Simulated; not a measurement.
# Ce4Sn4Au4, PBE: a self-consistent calculation at fixed positions

Program: an electronic-structure code (development build), plane waves with its own PAW datasets. The cell is a known structure type with other elements put in, at an estimated volume. It was generated, and needn't be a real material.

## Input

Lengths are in Å, energies in eV and positions fractional. Keys for the starting density, mixing and convergence are left out.

```yaml
crystal:
  lattice:
    - [4.539714, 0.0, 0.0]
    - [-2.269852, 3.931511, 0.0]
    - [0.0, 0.0, 16.366873]
  atoms:
    - { symbol: Ce, position: [0.0, 0.0, 0.0] }
    - { symbol: Ce, position: [0.0, 0.0, 0.5] }
    - { symbol: Sn, position: [0.33333, 0.66667, 0.11244] }
    - { symbol: Sn, position: [0.66667, 0.33333, 0.61244] }
    - { symbol: Sn, position: [0.33333, 0.66667, 0.38756] }
    - { symbol: Sn, position: [0.66667, 0.33333, 0.88756] }
    - { symbol: Au, position: [0.66667, 0.33333, 0.15846] }
    - { symbol: Au, position: [0.33333, 0.66667, 0.65846] }
    - { symbol: Au, position: [0.66667, 0.33333, 0.34154] }
    - { symbol: Au, position: [0.33333, 0.66667, 0.84154] }
    - { symbol: Ce, position: [0.0, 0.0, 0.25] }
    - { symbol: Ce, position: [0.0, 0.0, 0.75] }
kpoints:
  mp_grid: { grid: [5, 5, 2], shift: [0.0, 0.0, 0.0] }
magnetization:
  spin_polarized: false
scf:
  occupations: { method: fermi_dirac }
  lower_state_search: "off"
hamiltonian:
  pseudopotentials: { kind: paw }
  xc: pbe
basis:
  ecutwfc: 420
```

## Result

- Free energy: -103004.6799 eV per cell, -8583.7233 eV per atom (its zero depends on the PAW datasets)
- Energy extrapolated to zero smearing: -103004.3121 eV per cell
- Valence electrons: 180
- k-points at the start of the run: 10
- Spin: not polarised

Electrons near each atom are the smooth valence density's integral over a sphere (radii in Å: Ce 1.40, Sn 1.40, Au 1.40). The spheres may overlap, only waves up to 11 Å⁻¹ are summed, and the values aren't ionic charges.

| Atom | Electrons |
|---|---|
| Ce 1 | 9.30 |
| Ce 2 | 9.30 |
| Sn 3 | 12.45 |
| Sn 4 | 12.45 |
| Sn 5 | 12.45 |
| Sn 6 | 12.45 |
| Au 7 | 18.00 |
| Au 8 | 18.00 |
| Au 9 | 18.00 |
| Au 10 | 18.00 |
| Ce 11 | 9.36 |
| Ce 12 | 9.36 |

Long-wave Fourier components of the smooth valence density, as the integral over the cell of the density times exp(-iG·r), in electrons:

| h k l | d, Å | Re | Im |
|---|---|---|---|
| 0 0 2 | 8.183 | -20.8 | 0.00 |
| 0 0 4 | 4.092 | -49.7 | 0.00 |
| 0 1 0 | 3.932 | -22.1 | 0.00 |
| 1 0 0 | 3.932 | -22.1 | 0.00 |
| 1 -1 0 | 3.932 | -22.1 | 0.00 |
| 0 1 1 | 3.823 | -18.6 | 0.00 |
| 0 1 -1 | 3.823 | 18.6 | 0.00 |
| 1 0 1 | 3.823 | 18.6 | 0.00 |
| 1 0 -1 | 3.823 | -18.6 | 0.00 |
| 1 -1 1 | 3.823 | -18.6 | 0.00 |
| 1 -1 -1 | 3.823 | 18.6 | 0.00 |
| 0 1 2 | 3.544 | 7.82 | 0.00 |
| 0 1 -2 | 3.544 | 7.82 | 0.00 |
| 1 0 2 | 3.544 | 7.82 | 0.00 |

This state isn't known to be the ground state. Spin polarisation was switched off, and a magnetic state may lie much lower.
